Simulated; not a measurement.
# O5TiLaY2S2, a composed functional: a self-consistent calculation at fixed positions

Program: an electronic-structure code (development build), plane waves with its own PAW datasets. The cell is a stack of two films. It was generated, and needn't be a real material.

## Input

Lengths are in Å, energies in eV and positions fractional. Keys for the starting density, mixing and convergence are left out.

```yaml
crystal:
  lattice:
    - [3.831274, -0.034612, 0.01088]
    - [0.034612, -3.739615, 0.054206]
    - [0.03046, -0.151757, 10.670854]
  atoms:
    - { symbol: O, position: [0.513891, 0.555325, 0.28202] }
    - { symbol: O, position: [0.968041, 0.124757, 0.270281] }
    - { symbol: O, position: [0.522849, 0.086066, 0.099781] }
    - { symbol: Ti, position: [0.523558, 0.093325, 0.285929] }
    - { symbol: La, position: [0.972924, 0.57811, 0.097863] }
    - { symbol: "Y", position: [0.763546, 0.351206, 0.825039] }
    - { symbol: "Y", position: [0.269983, 0.771025, 0.559109] }
    - { symbol: O, position: [0.240561, 0.260939, 0.676375] }
    - { symbol: O, position: [0.765799, 0.765127, 0.69276] }
    - { symbol: S, position: [0.790282, 0.293265, 0.444825] }
    - { symbol: S, position: [0.279261, 0.792053, 0.901685] }
kpoints:
  mp_grid: { grid: [5, 5, 2], shift: [0.0, 0.0, 0.5] }
magnetization:
  spin_polarized: false
scf:
  occupations: { method: fermi_dirac }
  lower_state_search: "off"
hamiltonian:
  pseudopotentials: { kind: paw }
  xc: { exchange: { b88: 0.76, rpw86: 0.24 }, correlation: lda }
basis:
  ecutwfc: 420
```

## Result

- Free energy: -21451.6452 eV per cell, -1950.1496 eV per atom (its zero depends on the PAW datasets)
- Energy extrapolated to zero smearing: -21451.5675 eV per cell
- Valence electrons: 87
- k-points at the start of the run: 25
- Spin: not polarised

Electrons near each atom are the smooth valence density's integral over a sphere (radii in Å: O 0.95, Ti 1.40, La 1.40, Y 1.40, S 1.32). The spheres may overlap, only waves up to 11 Å⁻¹ are summed, and the values aren't ionic charges.

| Atom | Electrons |
|---|---|
| O 1 | 5.88 |
| O 2 | 5.89 |
| O 3 | 5.71 |
| Ti 4 | 12.98 |
| La 5 | 8.37 |
| Y 6 | 9.06 |
| Y 7 | 8.94 |
| O 8 | 5.68 |
| O 9 | 5.72 |
| S 10 | 5.64 |
| S 11 | 5.67 |

Long-wave Fourier components of the smooth valence density, as its integral over the cell times exp(-iG·r), in electrons:

| h k l | d, Å | Re | Im |
|---|---|---|---|
| 0 0 1 | 10.667 | -1.85 | -6.87 |
| 0 0 2 | 5.334 | -16.3 | -4.38 |
| 1 0 0 | 3.831 | -7.22 | 4.29 |
| 0 1 0 | 3.738 | 2.35 | -5.16 |
| 1 0 1 | 3.611 | 4.98 | 12.1 |
| 1 0 -1 | 3.599 | -1.44 | -4.21 |
| 0 1 1 | 3.560 | -9.59 | -8.04 |
| 0 0 3 | 3.556 | 4.49 | 7.06 |
| 0 1 -1 | 3.497 | 5.13 | 6.77 |
| 1 0 2 | 3.119 | -1.81 | -11.9 |
| 1 0 -2 | 3.104 | 13.0 | -5.40 |
| 0 1 2 | 3.103 | 4.50 | 8.72 |
| 0 1 -2 | 3.021 | -9.75 | 11.3 |
| 1 1 0 | 2.700 | -0.50 | -1.12 |

This state isn't known to be the ground state.
